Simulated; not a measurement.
# SnCo2Nb, r2SCAN: a self-consistent calculation at fixed positions

Program: an electronic-structure code (development build), plane waves with its own PAW datasets. The cell matches entry 1525519 of the Crystallography Open Database, at 0.993 times its volume per atom.

## Input

Lengths are in Å, energies in eV and positions fractional. Keys for the starting density, mixing and convergence are left out.

```yaml
crystal:
  lattice:
    - [0.0, 3.069484, 3.069484]
    - [3.069484, 0.0, 3.069484]
    - [3.069484, 3.069484, 0.0]
  atoms:
    - { symbol: Sn, position: [0.5, 0.5, 0.5] }
    - { symbol: Co, position: [0.25, 0.25, 0.25] }
    - { symbol: Co, position: [0.75, 0.75, 0.75] }
    - { symbol: Nb, position: [0.0, 0.0, 0.0] }
kpoints:
  mp_grid: { grid: [5, 5, 5], shift: [0.0, 0.0, 0.0] }
magnetization:
  spin_polarized: false
scf:
  occupations: { method: gaussian, width: 0.0389 }
  lower_state_search: "off"
hamiltonian:
  pseudopotentials: { kind: paw }
  xc: r2scan
basis:
  ecutwfc: 500
```

## Result

- Free energy: -20865.1583 eV per cell, -5216.2896 eV per atom (its zero depends on the PAW datasets)
- Energy extrapolated to zero smearing: -20865.1556 eV per cell
- Valence electrons: 61
- k-points at the start of the run: 10
- Spin: not polarised

Electrons near each atom are the smooth valence density's integral over a sphere (radii in Å: Sn 1.40, Co 1.39, Nb 1.40). The spheres may overlap, only waves up to 11 Å⁻¹ are summed, and the values aren't ionic charges.

| Atom | Electrons |
|---|---|
| Sn 1 | 12.64 |
| Co 2 | 16.88 |
| Co 3 | 16.88 |
| Nb 4 | 11.43 |

Long-wave Fourier components of the smooth valence density, as its integral over the cell times exp(-iG·r), in electrons:

| h k l | d, Å | Re | Im |
|---|---|---|---|
| 0 1 0 | 3.544 | -1.33 | 0.00 |
| 1 0 0 | 3.544 | -1.33 | 0.00 |
| 0 0 1 | 3.544 | -1.33 | 0.00 |
| 1 1 1 | 3.544 | -1.33 | 0.00 |
| 0 1 1 | 3.070 | -10.4 | 0.00 |
| 1 0 1 | 3.070 | -10.4 | 0.00 |
| 1 1 0 | 3.070 | -10.4 | 0.00 |
| 0 1 -1 | 2.171 | 30.5 | 0.00 |
| 1 0 -1 | 2.171 | 30.5 | 0.00 |
| 1 1 2 | 2.171 | 30.5 | 0.00 |
| 1 2 1 | 2.171 | 30.5 | 0.00 |
| 1 -1 0 | 2.171 | 30.5 | 0.00 |
| 2 1 1 | 2.171 | 30.5 | 0.00 |
| 0 2 1 | 1.851 | -1.57 | 0.00 |

This state isn't known to be the ground state.
